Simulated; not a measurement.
# La2Ag2, a composed functional: a self-consistent calculation at fixed positions

Program: an electronic-structure code (development build), plane waves with its own PAW datasets. The cell is strained, with displaced atoms. It was generated, and needn't be a real material.

## Input

Lengths are in Å, energies in eV and positions fractional. Keys for the starting density, mixing and convergence are left out.

```yaml
crystal:
  lattice:
    - [7.60135, -0.018853, 0.009637]
    - [-0.009426, 3.970704, 0.073289]
    - [0.004819, 0.073289, 3.622391]
  atoms:
    - { symbol: La, position: [0.286456, 0.63039, 0.553074] }
    - { symbol: La, position: [0.814627, 0.483108, 0.494079] }
    - { symbol: Ag, position: [0.964823, 0.948735, 0.968123] }
    - { symbol: Ag, position: [0.477282, 0.026202, 0.966023] }
kpoints:
  mp_grid: { grid: [2, 3, 3], shift: [0, 0, 0] }
magnetization:
  spin_polarized: false
scf:
  occupations: { method: fermi_dirac }
hamiltonian:
  pseudopotentials: { kind: paw }
  xc: { preset: r2scan0, exx: 0.325 }
basis:
  ecutwfc: 500
```

## Result

The hybrid ran on the mesh above. Its free energy and density were then corrected to a 3×5×5 mesh, by adding the change that an r2SCAN run showed between the two meshes.

- Free energy: -27734.9207 eV per cell, -6933.7302 eV per atom (its zero depends on the PAW datasets)
- Valence electrons: 60
- k-points at the start of the run: 10
- Spin: not polarised

Electrons near each atom are the smooth valence density's integral over a sphere (radii in Å: La 1.40, Ag 1.40). The spheres may overlap, only waves up to 11 Å⁻¹ are summed, and the values aren't ionic charges.

| Atom | Electrons |
|---|---|
| La 1 | 8.22 |
| La 2 | 8.22 |
| Ag 3 | 18.32 |
| Ag 4 | 18.22 |

Long-wave Fourier components of the smooth valence density, as its integral over the cell times exp(-iG·r), in electrons:

| h k l | d, Å | Re | Im |
|---|---|---|---|
| 1 0 0 | 7.601 | 1.29 | 0.86 |
| 0 1 0 | 3.968 | 19.2 | 5.94 |
| 2 0 0 | 3.801 | 18.6 | 16.9 |
| 0 0 1 | 3.620 | 17.9 | 7.39 |
| 1 -1 0 | 3.525 | -4.60 | -5.87 |
| 1 1 0 | 3.511 | 0.74 | 5.29 |
| 1 0 1 | 3.272 | 0.44 | 0.37 |
| 1 0 -1 | 3.265 | -2.34 | 1.61 |
| 2 -1 0 | 2.752 | 27.3 | 5.08 |
| 2 1 0 | 2.738 | 23.5 | 4.39 |
| 0 1 1 | 2.728 | 26.4 | 3.88 |
| 2 0 1 | 2.625 | 23.2 | 7.95 |
| 0 1 -1 | 2.624 | 27.5 | -4.06 |
| 2 0 -1 | 2.618 | 27.2 | 0.87 |

This state isn't known to be the ground state.
